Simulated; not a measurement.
# Se2H4, PBE: a self-consistent calculation at fixed positions

Program: an electronic-structure code (development build), plane waves with its own PAW datasets. The cell is strained, with displaced atoms. It was generated, and needn't be a real material.

## Input

Lengths are in Å, energies in eV and positions fractional. Keys for the starting density, mixing and convergence are left out.

```yaml
crystal:
  lattice:
    - [-2.909936, 5.866395, 3.035625]
    - [3.187208, 0.060674, 3.191548]
    - [3.120101, 2.97439, 0.12778]
  atoms:
    - { symbol: Se, position: [0.004223, 0.044454, 0.974661] }
    - { symbol: Se, position: [0.498658, 0.490279, 0.997912] }
    - { symbol: H, position: [0.123597, 0.373961, 0.255274] }
    - { symbol: H, position: [0.623788, 0.884107, 0.245754] }
    - { symbol: H, position: [0.377429, 0.131382, 0.747309] }
    - { symbol: H, position: [0.868049, 0.626674, 0.743648] }
kpoints:
  mp_grid: { grid: [3, 5, 5], shift: [0.5, 0.0, 0.0] }
magnetization:
  spin_polarized: false
scf:
  occupations: { method: fermi_dirac }
  lower_state_search: "off"
hamiltonian:
  pseudopotentials: { kind: paw }
  xc: pbe
basis:
  ecutwfc: 420
```

## Result

- Free energy: -10993.4248 eV per cell, -1832.2375 eV per atom (its zero depends on the PAW datasets)
- Energy extrapolated to zero smearing: -10993.3826 eV per cell
- Valence electrons: 36
- k-points at the start of the run: 38
- Spin: not polarised

Electrons near each atom are the smooth valence density's integral over a sphere (radii in Å: Se 1.40, H 0.66). The spheres may overlap, only waves up to 11 Å⁻¹ are summed, and the values aren't ionic charges.

| Atom | Electrons |
|---|---|
| Se 1 | 14.48 |
| Se 2 | 14.48 |
| H 3 | 0.41 |
| H 4 | 0.40 |
| H 5 | 0.40 |
| H 6 | 0.40 |

Long-wave Fourier components of the smooth valence density, as the integral over the cell of the density times exp(-iG·r), in electrons:

| h k l | d, Å | Re | Im |
|---|---|---|---|
| 1 0 0 | 6.838 | -0.04 | -0.47 |
| 0 1 1 | 3.796 | -0.03 | -2.41 |
| 0 1 0 | 3.744 | -0.44 | -4.17 |
| 1 1 1 | 3.627 | 23.8 | -0.76 |
| 1 0 1 | 3.560 | -0.16 | 1.32 |
| 1 -1 0 | 3.530 | 23.2 | 2.34 |
| 0 0 1 | 3.436 | 23.1 | 2.01 |
| 2 0 0 | 3.419 | 23.2 | -0.43 |
| 1 1 0 | 3.083 | 19.1 | -2.54 |
| 1 -1 -1 | 3.079 | 19.5 | 0.24 |
| 2 0 1 | 2.938 | 19.0 | 1.38 |
| 2 1 1 | 2.823 | -0.06 | -2.65 |
| 2 -1 0 | 2.753 | -0.19 | 2.73 |
| 1 0 -1 | 2.739 | -0.18 | -1.78 |

This state isn't known to be the ground state.
